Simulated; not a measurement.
# Mn4Ge2Pt8, PBE: a self-consistent calculation at fixed positions

Program: an electronic-structure code (development build), plane waves with its own PAW datasets. The cell is a known structure type with other elements put in, then strained and with its atoms displaced. It was generated, and needn't be a real material.

## Input

Lengths are in Å, energies in eV and positions fractional. Keys for the starting density, mixing and convergence are left out.

```yaml
crystal:
  lattice:
    - [6.020928, -0.002814, 0.001067]
    - [-0.004959, 10.606304, -0.004348]
    - [0.000599, -0.001385, 3.382582]
  atoms:
    - { symbol: Mn, position: [0.069375, 0.334219, 0.5297] }
    - { symbol: Mn, position: [0.942622, 0.681409, 0.494943] }
    - { symbol: Mn, position: [0.544728, 0.182673, 0.535859] }
    - { symbol: Mn, position: [0.437046, 0.825355, 0.512251] }
    - { symbol: Ge, position: [0.992517, 0.997906, 0.043617] }
    - { symbol: Ge, position: [0.493713, 0.504104, 0.979828] }
    - { symbol: Pt, position: [0.226465, 0.050465, 0.472527] }
    - { symbol: Pt, position: [0.759315, 0.963765, 0.487185] }
    - { symbol: Pt, position: [0.71148, 0.463308, 0.489546] }
    - { symbol: Pt, position: [0.257419, 0.543919, 0.529043] }
    - { symbol: Pt, position: [0.367534, 0.319849, 0.999033] }
    - { symbol: Pt, position: [0.618054, 0.685027, 0.981106] }
    - { symbol: Pt, position: [0.868365, 0.177243, 0.001007] }
    - { symbol: Pt, position: [0.133265, 0.818451, 0.004468] }
kpoints:
  mp_grid: { grid: [3, 2, 5], shift: [0.5, 0.0, 0.0] }
magnetization:
  spin_polarized: false
scf:
  occupations: { method: fermi_dirac }
  lower_state_search: "off"
hamiltonian:
  pseudopotentials: { kind: paw }
  xc: pbe
basis:
  ecutwfc: 420
```

## Result

- Free energy: -124354.4061 eV per cell, -8882.4576 eV per atom (its zero depends on the PAW datasets)
- Energy extrapolated to zero smearing: -124354.0041 eV per cell
- Valence electrons: 232
- k-points at the start of the run: 16
- Spin: not polarised

Electrons near each atom are the smooth valence density's integral over a sphere (radii in Å: Mn 1.40, Ge 1.40, Pt 1.40). The spheres may overlap, only waves up to 11 Å⁻¹ are summed, and the values aren't ionic charges.

| Atom | Electrons |
|---|---|
| Mn 1 | 14.65 |
| Mn 2 | 14.69 |
| Mn 3 | 14.77 |
| Mn 4 | 14.77 |
| Ge 5 | 15.91 |
| Ge 6 | 15.88 |
| Pt 7 | 17.36 |
| Pt 8 | 17.39 |
| Pt 9 | 17.38 |
| Pt 10 | 17.40 |
| Pt 11 | 17.45 |
| Pt 12 | 17.41 |
| Pt 13 | 17.37 |
| Pt 14 | 17.40 |

Long-wave Fourier components of the smooth valence density, as its integral over the cell times exp(-iG·r), in electrons:

| h k l | d, Å | Re | Im |
|---|---|---|---|
| 0 1 0 | 10.606 | -0.37 | 0.55 |
| 1 0 0 | 6.021 | -2.82 | -3.69 |
| 0 2 0 | 5.303 | 6.05 | -1.44 |
| 1 -1 0 | 5.238 | 28.0 | 2.16 |
| 1 1 0 | 5.234 | 25.9 | 3.33 |
| 1 -2 0 | 3.981 | -15.4 | 3.06 |
| 1 2 0 | 3.978 | 18.3 | 1.89 |
| 0 3 0 | 3.535 | -1.32 | -3.51 |
| 0 0 1 | 3.383 | -23.4 | 2.99 |
| 0 1 -1 | 3.223 | -0.47 | 8.84 |
| 0 1 1 | 3.222 | 2.33 | -7.97 |
| 1 -3 0 | 3.050 | 32.8 | 5.66 |
| 1 3 0 | 3.047 | 31.4 | -2.43 |
| 2 0 0 | 3.010 | 6.24 | -3.52 |

This state isn't known to be the ground state.
